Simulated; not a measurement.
# H3CaNiBa4Ag4F4, r2SCAN: a self-consistent calculation at fixed positions

Program: an electronic-structure code (development build), plane waves with its own PAW datasets. The cell is a stack of two films. It was generated, and needn't be a real material.

## Input

Lengths are in Å, energies in eV and positions fractional. Keys for the starting density, mixing and convergence are left out.

```yaml
crystal:
  lattice:
    - [4.594127, -0.005461, 0.017706]
    - [0.004597, -3.835736, 0.024774]
    - [0.066102, -0.109879, 17.036231]
  atoms:
    - { symbol: H, position: [0.002038, 0.876921, 0.09725] }
    - { symbol: H, position: [0.227458, 0.411949, 0.031239] }
    - { symbol: H, position: [0.717653, 0.415211, 0.027471] }
    - { symbol: Ca, position: [0.475561, 0.875898, 0.108349] }
    - { symbol: Ni, position: [0.963577, 0.372385, 0.102818], spin: 2.0 }
    - { symbol: Ba, position: [0.197916, 0.494931, 0.447423] }
    - { symbol: Ba, position: [0.219769, 0.479506, 0.840998] }
    - { symbol: Ba, position: [0.677056, 0.985788, 0.276859] }
    - { symbol: Ba, position: [0.714748, 0.981718, 0.690372] }
    - { symbol: Ag, position: [0.150361, 0.466264, 0.219092] }
    - { symbol: Ag, position: [0.192633, 0.5154, 0.610166] }
    - { symbol: Ag, position: [0.700419, 0.993031, 0.500624] }
    - { symbol: Ag, position: [0.66702, 0.998587, 0.906345] }
    - { symbol: F, position: [0.191058, 0.979086, 0.348688] }
    - { symbol: F, position: [0.153197, 0.02851, 0.770253] }
    - { symbol: F, position: [0.702102, 0.503486, 0.358109] }
    - { symbol: F, position: [0.684321, 0.476692, 0.761922] }
kpoints:
  mp_grid: { grid: [4, 5, 1], shift: [0.0, 0.5, 0.5] }
magnetization:
  spin_polarized: true
scf:
  occupations: { method: cold, width: 0.0429 }
hamiltonian:
  pseudopotentials: { kind: paw }
  xc: r2scan
basis:
  ecutwfc: 500
```

## Result

- Free energy: -65234.7374 eV per cell, -3837.3375 eV per atom (its zero depends on the PAW datasets)
- Energy extrapolated to zero smearing: -65234.7373 eV per cell
- Valence electrons: 175
- k-points at the start of the run: 11
- Spin: collinear
- Total spin moment of the cell: about 0.3 μB

Electrons near each atom are the smooth valence density's integral over a sphere (radii in Å: H 0.66, Ca 1.40, Ni 1.38, Ba 1.40, Ag 1.40, F 0.96). The spheres may overlap, only waves up to 11 Å⁻¹ are summed, and the values aren't ionic charges. The spin moments are the program's own, from other spheres that don't overlap.

| Atom | Electrons | Spin moment, μB |
|---|---|---|
| H 1 | 0.63 | 0.00 |
| H 2 | 0.62 | 0.02 |
| H 3 | 0.60 | 0.01 |
| Ca 4 | 8.49 | 0.01 |
| Ni 5 | 17.92 | 0.11 |
| Ba 6 | 7.49 | 0.01 |
| Ba 7 | 7.57 | 0.00 |
| Ba 8 | 7.53 | 0.00 |
| Ba 9 | 7.56 | 0.00 |
| Ag 10 | 18.36 | 0.01 |
| Ag 11 | 18.15 | 0.00 |
| Ag 12 | 18.15 | 0.01 |
| Ag 13 | 18.11 | 0.00 |
| F 14 | 6.76 | 0.00 |
| F 15 | 6.83 | 0.00 |
| F 16 | 6.78 | 0.00 |
| F 17 | 6.82 | 0.00 |

Long-wave Fourier components of the smooth valence density, as its integral over the cell times exp(-iG·r), in electrons:

| h k l | d, Å | Re | Im |
|---|---|---|---|
| 0 0 1 | 17.035 | -5.35 | -6.55 |
| 0 0 2 | 8.517 | -7.60 | -9.36 |
| 0 0 3 | 5.678 | -22.3 | 1.79 |
| 1 0 0 | 4.594 | 11.6 | 4.15 |
| 1 0 1 | 4.444 | -4.08 | -6.91 |
| 1 0 -1 | 4.427 | 10.1 | 18.4 |
| 0 0 4 | 4.259 | -14.9 | -5.08 |
| 1 0 2 | 4.056 | -27.4 | -2.55 |
| 1 0 -2 | 4.030 | 9.33 | 39.7 |
| 0 1 0 | 3.836 | -6.21 | -8.18 |
| 0 1 1 | 3.752 | -4.00 | 4.37 |
| 0 1 -1 | 3.732 | 4.67 | -21.9 |
| 1 0 3 | 3.585 | 5.67 | -10.9 |
| 1 0 -3 | 3.558 | -10.9 | 3.48 |

This state isn't known to be the ground state.
